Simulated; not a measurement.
# Ag10Lu2, a composed functional: a self-consistent calculation at fixed positions

Program: an electronic-structure code (development build), plane waves with its own PAW datasets. The cell is a known structure type with other elements put in, then strained and with its atoms displaced. It was generated, and needn't be a real material.

## Input

Lengths are in Å, energies in eV and positions fractional. Keys for the starting density, mixing and convergence are left out.

```yaml
crystal:
  lattice:
    - [5.99149, 0.139675, -0.10299]
    - [-2.874782, 4.979047, -0.038662]
    - [-0.170114, -0.171955, 9.976466]
  atoms:
    - { symbol: Ag, position: [0.382121, 0.701441, 0.685246] }
    - { symbol: Ag, position: [0.730662, 0.396003, 0.170033] }
    - { symbol: Ag, position: [0.215977, 0.854711, 0.937099] }
    - { symbol: Ag, position: [0.269527, 0.0819, 0.462197] }
    - { symbol: Ag, position: [0.165862, 0.343522, 0.953573] }
    - { symbol: Ag, position: [0.85067, 0.082881, 0.449627] }
    - { symbol: Ag, position: [0.666345, 0.769357, 0.992833] }
    - { symbol: Ag, position: [0.857638, 0.688735, 0.48239] }
    - { symbol: Ag, position: [0.970926, 0.940127, 0.197231] }
    - { symbol: Ag, position: [0.008847, 0.014157, 0.701806] }
    - { symbol: Lu, position: [0.407594, 0.658028, 0.241726] }
    - { symbol: Lu, position: [0.625995, 0.355493, 0.727358] }
kpoints:
  mp_grid: { grid: [4, 4, 2], shift: [0.5, 0.0, 0.0] }
magnetization:
  spin_polarized: false
scf:
  occupations: { method: fermi_dirac }
  lower_state_search: "off"
hamiltonian:
  pseudopotentials: { kind: paw }
  xc: { exchange: { slater: 0.44, rpw86: 0.56 }, correlation: pbe }
basis:
  ecutwfc: 420
```

## Result

- Free energy: -104601.3895 eV per cell, -8716.7825 eV per atom (its zero depends on the PAW datasets)
- Energy extrapolated to zero smearing: -104601.3052 eV per cell
- Valence electrons: 240
- k-points at the start of the run: 16
- Spin: not polarised

Electrons near each atom are the smooth valence density's integral over a sphere (radii in Å: Ag 1.40, Lu 1.40). The spheres may overlap, only waves up to 11 Å⁻¹ are summed, and the values aren't ionic charges.

| Atom | Electrons |
|---|---|
| Ag 1 | 17.85 |
| Ag 2 | 17.88 |
| Ag 3 | 17.91 |
| Ag 4 | 18.13 |
| Ag 5 | 17.93 |
| Ag 6 | 18.21 |
| Ag 7 | 18.03 |
| Ag 8 | 18.27 |
| Ag 9 | 18.05 |
| Ag 10 | 18.01 |
| Lu 11 | 22.59 |
| Lu 12 | 22.57 |

Long-wave Fourier components of the smooth valence density, as its integral over the cell times exp(-iG·r), in electrons:

| h k l | d, Å | Re | Im |
|---|---|---|---|
| 0 0 1 | 9.968 | -0.73 | 1.83 |
| 1 0 0 | 5.254 | 6.99 | 4.53 |
| 1 -1 0 | 5.045 | 40.0 | -2.77 |
| 0 1 0 | 5.043 | 14.0 | 25.6 |
| 0 0 2 | 4.984 | -2.75 | -10.4 |
| 1 0 -1 | 4.740 | -21.3 | -6.46 |
| 0 1 -1 | 4.562 | -34.2 | 9.08 |
| 1 0 1 | 4.561 | 3.48 | -18.5 |
| 1 -1 -1 | 4.521 | -18.1 | 20.8 |
| 1 -1 1 | 4.481 | 6.47 | 10.0 |
| 0 1 1 | 4.439 | -7.34 | 10.8 |
| 1 0 -2 | 3.703 | 7.09 | -14.8 |
| 0 1 -2 | 3.606 | 20.8 | -10.8 |
| 1 -1 -2 | 3.565 | 15.7 | 0.53 |

This state isn't known to be the ground state.
